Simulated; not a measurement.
# MgTl, PBE0: a self-consistent calculation at fixed positions

Program: an electronic-structure code (development build), plane waves with its own PAW datasets. The cell matches entry 1523145 of the Crystallography Open Database, at 0.984 times its volume per atom.

## Input

Lengths are in Å, energies in eV and positions fractional. Keys for the starting density, mixing and convergence are left out.

```yaml
crystal:
  lattice:
    - [3.614849, 0.0, 0.0]
    - [0.0, 3.614849, 0.0]
    - [0.0, 0.0, 3.614849]
  atoms:
    - { symbol: Mg, position: [0.0, 0.0, 0.0] }
    - { symbol: Tl, position: [0.5, 0.5, 0.5] }
kpoints:
  mp_grid: { grid: [3, 3, 3], shift: [0, 0, 0] }
magnetization:
  spin_polarized: false
scf:
  occupations: { method: fermi_dirac }
hamiltonian:
  pseudopotentials: { kind: paw }
  xc: pbe0
basis:
  ecutwfc: 420
```

## Result

The hybrid ran on the mesh above. Its free energy and density were then corrected to a 5×5×5 mesh, by adding the change that a PBE run showed between the two meshes.

- Free energy: -13368.9375 eV per cell, -6684.4687 eV per atom (its zero depends on the PAW datasets)
- Valence electrons: 23
- k-points at the start of the run: 4
- Spin: not polarised

Electrons near each atom are the smooth valence density's integral over a sphere (radii in Å: Mg 1.40, Tl 1.40). The spheres may overlap, only waves up to 11 Å⁻¹ are summed, and the values aren't ionic charges.

| Atom | Electrons |
|---|---|
| Mg 1 | 8.80 |
| Tl 2 | 11.39 |

Long-wave Fourier components of the smooth valence density, as its integral over the cell times exp(-iG·r), in electrons:

| h k l | d, Å | Re | Im |
|---|---|---|---|
| 0 0 1 | 3.615 | -0.66 | 0.00 |
| 0 1 0 | 3.615 | -0.66 | 0.00 |
| 1 0 0 | 3.615 | -0.66 | 0.00 |
| 0 1 1 | 2.556 | 12.2 | 0.00 |
| 0 1 -1 | 2.556 | 12.2 | 0.00 |
| 1 0 1 | 2.556 | 12.2 | 0.00 |
| 1 0 -1 | 2.556 | 12.2 | 0.00 |
| 1 1 0 | 2.556 | 12.2 | 0.00 |
| 1 -1 0 | 2.556 | 12.2 | 0.00 |
| 1 1 1 | 2.087 | 1.81 | 0.00 |
| 1 1 -1 | 2.087 | 1.81 | 0.00 |
| 1 -1 1 | 2.087 | 1.81 | 0.00 |
| 1 -1 -1 | 2.087 | 1.81 | 0.00 |
| 0 0 2 | 1.807 | 8.49 | 0.00 |

This state isn't known to be the ground state.
